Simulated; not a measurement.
# Mg3Au3Gd3, PBE: a self-consistent calculation at fixed positions

Program: an electronic-structure code (development build), plane waves with its own PAW datasets. The cell is strained, with displaced atoms. It was generated, and needn't be a real material.

## Input

Lengths are in Å, energies in eV and positions fractional. Keys for the starting density, mixing and convergence are left out.

```yaml
crystal:
  lattice:
    - [3.800715, 6.735956, -0.041668]
    - [-3.79296, 6.731478, 0.061833]
    - [-0.05648, 0.006353, 4.220978]
  atoms:
    - { symbol: Mg, position: [0.757933, 0.243069, 0.49434] }
    - { symbol: Mg, position: [0.2592, 0.990321, 0.499485] }
    - { symbol: Mg, position: [0.010491, 0.748641, 0.50971] }
    - { symbol: Au, position: [0.994245, 0.003578, 0.994601] }
    - { symbol: Au, position: [0.345813, 0.325725, 0.493784] }
    - { symbol: Au, position: [0.669669, 0.668314, 0.515239] }
    - { symbol: Gd, position: [0.417605, 0.583428, 0.002367] }
    - { symbol: Gd, position: [0.587523, 0.005748, 0.995802] }
    - { symbol: Gd, position: [0.977546, 0.420423, 0.006036] }
kpoints:
  mp_grid: { grid: [3, 3, 4], shift: [0.5, 0.0, 0.0] }
magnetization:
  spin_polarized: false
scf:
  occupations: { method: fermi_dirac }
  lower_state_search: "off"
hamiltonian:
  pseudopotentials: { kind: paw }
  xc: pbe
basis:
  ecutwfc: 420
```

## Result

- Free energy: -73201.3215 eV per cell, -8133.4802 eV per atom (its zero depends on the PAW datasets)
- Energy extrapolated to zero smearing: -73199.9929 eV per cell
- Valence electrons: 141
- k-points at the start of the run: 19
- Spin: not polarised

Electrons near each atom are the smooth valence density's integral over a sphere (radii in Å: Mg 1.40, Au 1.40, Gd 1.40). The spheres may overlap, only waves up to 11 Å⁻¹ are summed, and the values aren't ionic charges.

| Atom | Electrons |
|---|---|
| Mg 1 | 9.02 |
| Mg 2 | 8.96 |
| Mg 3 | 8.96 |
| Au 4 | 17.90 |
| Au 5 | 17.87 |
| Au 6 | 17.90 |
| Gd 7 | 15.81 |
| Gd 8 | 15.81 |
| Gd 9 | 15.81 |

Long-wave Fourier components of the smooth valence density, as its integral over the cell times exp(-iG·r), in electrons:

| h k l | d, Å | Re | Im |
|---|---|---|---|
| 1 1 0 | 6.734 | -0.30 | -0.14 |
| 1 0 0 | 6.617 | -3.35 | 3.56 |
| 0 1 0 | 6.610 | -1.42 | -0.37 |
| 0 0 1 | 4.220 | 0.72 | 1.18 |
| 2 1 0 | 3.866 | 21.0 | -11.9 |
| 1 2 0 | 3.862 | 19.3 | 9.40 |
| 1 -1 0 | 3.796 | 16.1 | 5.36 |
| 0 1 1 | 3.598 | 6.92 | 0.26 |
| 1 0 -1 | 3.594 | 12.7 | 2.35 |
| 1 1 1 | 3.581 | 11.7 | -1.11 |
| 1 1 -1 | 3.571 | 10.5 | -0.51 |
| 1 0 1 | 3.523 | 9.53 | 2.37 |
| 0 1 -1 | 3.517 | 11.6 | -1.53 |
| 2 2 0 | 3.367 | 11.9 | 2.12 |

This state isn't known to be the ground state.
